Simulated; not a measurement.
# H4Cl4Te4, r2SCAN: a self-consistent calculation at fixed positions

Program: an electronic-structure code (development build), plane waves with its own PAW datasets. The cell is a known structure type with other elements put in, at an estimated volume. It was generated, and needn't be a real material.

## Input

Lengths are in Å, energies in eV and positions fractional. Keys for the starting density, mixing and convergence are left out.

```yaml
crystal:
  lattice:
    - [7.280569, 0.0, 0.0]
    - [0.0, 9.332365, 0.0]
    - [0.0, 0.0, 3.782114]
  atoms:
    - { symbol: H, position: [0.14, 0.138, 0.25] }
    - { symbol: H, position: [0.86, 0.862, 0.75] }
    - { symbol: H, position: [0.64, 0.362, 0.25] }
    - { symbol: H, position: [0.36, 0.638, 0.75] }
    - { symbol: Cl, position: [0.5, 0.79, 0.25] }
    - { symbol: Cl, position: [0.5, 0.21, 0.75] }
    - { symbol: Cl, position: [0.0, 0.71, 0.25] }
    - { symbol: Cl, position: [0.0, 0.29, 0.75] }
    - { symbol: Te, position: [0.77, 0.04, 0.25] }
    - { symbol: Te, position: [0.23, 0.96, 0.75] }
    - { symbol: Te, position: [0.27, 0.46, 0.25] }
    - { symbol: Te, position: [0.73, 0.54, 0.75] }
kpoints:
  mp_grid: { grid: [3, 2, 5], shift: [0.0, 0.5, 0.5] }
magnetization:
  spin_polarized: false
scf:
  occupations: { method: fermi_dirac }
  lower_state_search: "off"
hamiltonian:
  pseudopotentials: { kind: paw }
  xc: r2scan
basis:
  ecutwfc: 500
```

## Result

- Free energy: -32367.8003 eV per cell, -2697.3167 eV per atom (its zero depends on the PAW datasets)
- Energy extrapolated to zero smearing: -32367.6323 eV per cell
- Valence electrons: 96
- k-points at the start of the run: 6
- Spin: not polarised

Electrons near each atom are the smooth valence density's integral over a sphere (radii in Å: H 0.66, Cl 1.28, Te 1.40). The spheres may overlap, only waves up to 11 Å⁻¹ are summed, and the values aren't ionic charges.

| Atom | Electrons |
|---|---|
| H 1 | 0.43 |
| H 2 | 0.43 |
| H 3 | 0.43 |
| H 4 | 0.43 |
| Cl 5 | 6.07 |
| Cl 6 | 6.07 |
| Cl 7 | 6.07 |
| Cl 8 | 6.07 |
| Te 9 | 13.70 |
| Te 10 | 13.70 |
| Te 11 | 13.70 |
| Te 12 | 13.70 |

Long-wave Fourier components of the smooth valence density, as its integral over the cell times exp(-iG·r), in electrons:

| h k l | d, Å | Re | Im |
|---|---|---|---|
| 1 1 0 | 5.740 | 2.15 | 0.00 |
| 1 -1 0 | 5.740 | 2.15 | 0.00 |
| 0 2 0 | 4.666 | 24.3 | 0.00 |
| 1 2 0 | 3.929 | 19.2 | 0.00 |
| 1 -2 0 | 3.929 | -19.2 | 0.00 |
| 2 0 0 | 3.640 | -24.6 | 0.00 |
| 0 1 1 | 3.505 | 3.90 | 0.00 |
| 0 1 -1 | 3.505 | -3.90 | 0.00 |
| 2 1 0 | 3.391 | 0.68 | 0.00 |
| 2 -1 0 | 3.391 | -0.68 | 0.00 |
| 1 1 1 | 3.158 | 35.9 | 0.00 |
| 1 1 -1 | 3.158 | -35.9 | 0.00 |
| 1 -1 1 | 3.158 | 35.9 | 0.00 |
| 1 -1 -1 | 3.158 | -35.9 | 0.00 |

This state isn't known to be the ground state.
